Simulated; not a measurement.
# Ge2Te2Zr2, r2SCAN: a self-consistent calculation at fixed positions

Program: an electronic-structure code (development build), plane waves with its own PAW datasets. The cell is a crystal's, with a point defect. It was generated, and needn't be a real material.

## Input

Lengths are in Å, energies in eV and positions fractional. Keys for the starting density, mixing and convergence are left out.

```yaml
crystal:
  lattice:
    - [3.908648, 0.099665, -0.082943]
    - [0.099665, 4.087897, 0.028046]
    - [-0.184487, 0.062382, 8.684709]
  atoms:
    - { symbol: Ge, position: [0.977267, 0.027836, 0.997799] }
    - { symbol: Te, position: [0.50502, 0.513089, 0.989844] }
    - { symbol: Te, position: [0.01516, 0.501475, 0.630184] }
    - { symbol: Ge, position: [0.481794, 0.012853, 0.373093] }
    - { symbol: Zr, position: [0.006356, 0.504272, 0.241722] }
    - { symbol: Zr, position: [0.48207, 0.007338, 0.756232] }
kpoints:
  mp_grid: { grid: [5, 5, 2], shift: [0.5, 0.0, 0.0] }
magnetization:
  spin_polarized: false
scf:
  occupations: { method: fermi_dirac }
  lower_state_search: "off"
hamiltonian:
  pseudopotentials: { kind: paw }
  xc: r2scan
basis:
  ecutwfc: 500
```

## Result

- Free energy: -30988.0724 eV per cell, -5164.6787 eV per atom (its zero depends on the PAW datasets)
- Energy extrapolated to zero smearing: -30988.0208 eV per cell
- Valence electrons: 84
- k-points at the start of the run: 26
- Spin: not polarised

Electrons near each atom are the smooth valence density's integral over a sphere (radii in Å: Ge 1.40, Te 1.40, Zr 1.40). The spheres may overlap, only waves up to 11 Å⁻¹ are summed, and the values aren't ionic charges.

| Atom | Electrons |
|---|---|
| Ge 1 | 13.12 |
| Te 2 | 14.32 |
| Te 3 | 14.19 |
| Ge 4 | 12.74 |
| Zr 5 | 9.91 |
| Zr 6 | 10.00 |

Long-wave Fourier components of the smooth valence density, as the integral over the cell of the density times exp(-iG·r), in electrons:

| h k l | d, Å | Re | Im |
|---|---|---|---|
| 0 0 1 | 8.678 | 9.57 | 2.42 |
| 0 0 2 | 4.339 | 5.96 | 1.12 |
| 0 1 0 | 4.084 | -0.97 | -1.95 |
| 1 0 0 | 3.902 | -0.01 | -1.60 |
| 0 1 1 | 3.717 | -0.55 | -2.22 |
| 0 1 -1 | 3.673 | -0.13 | 1.39 |
| 1 0 -1 | 3.618 | -0.45 | 2.59 |
| 1 0 1 | 3.503 | 0.39 | 4.26 |
| 0 1 2 | 2.997 | 1.47 | 18.5 |
| 1 0 -2 | 2.966 | -0.24 | 23.5 |
| 0 1 -2 | 2.951 | -0.19 | -19.8 |
| 1 1 0 | 2.895 | -11.2 | -0.73 |
| 0 0 3 | 2.893 | 30.6 | 1.49 |
| 1 0 2 | 2.841 | 0.21 | -17.6 |

This state isn't known to be the ground state.
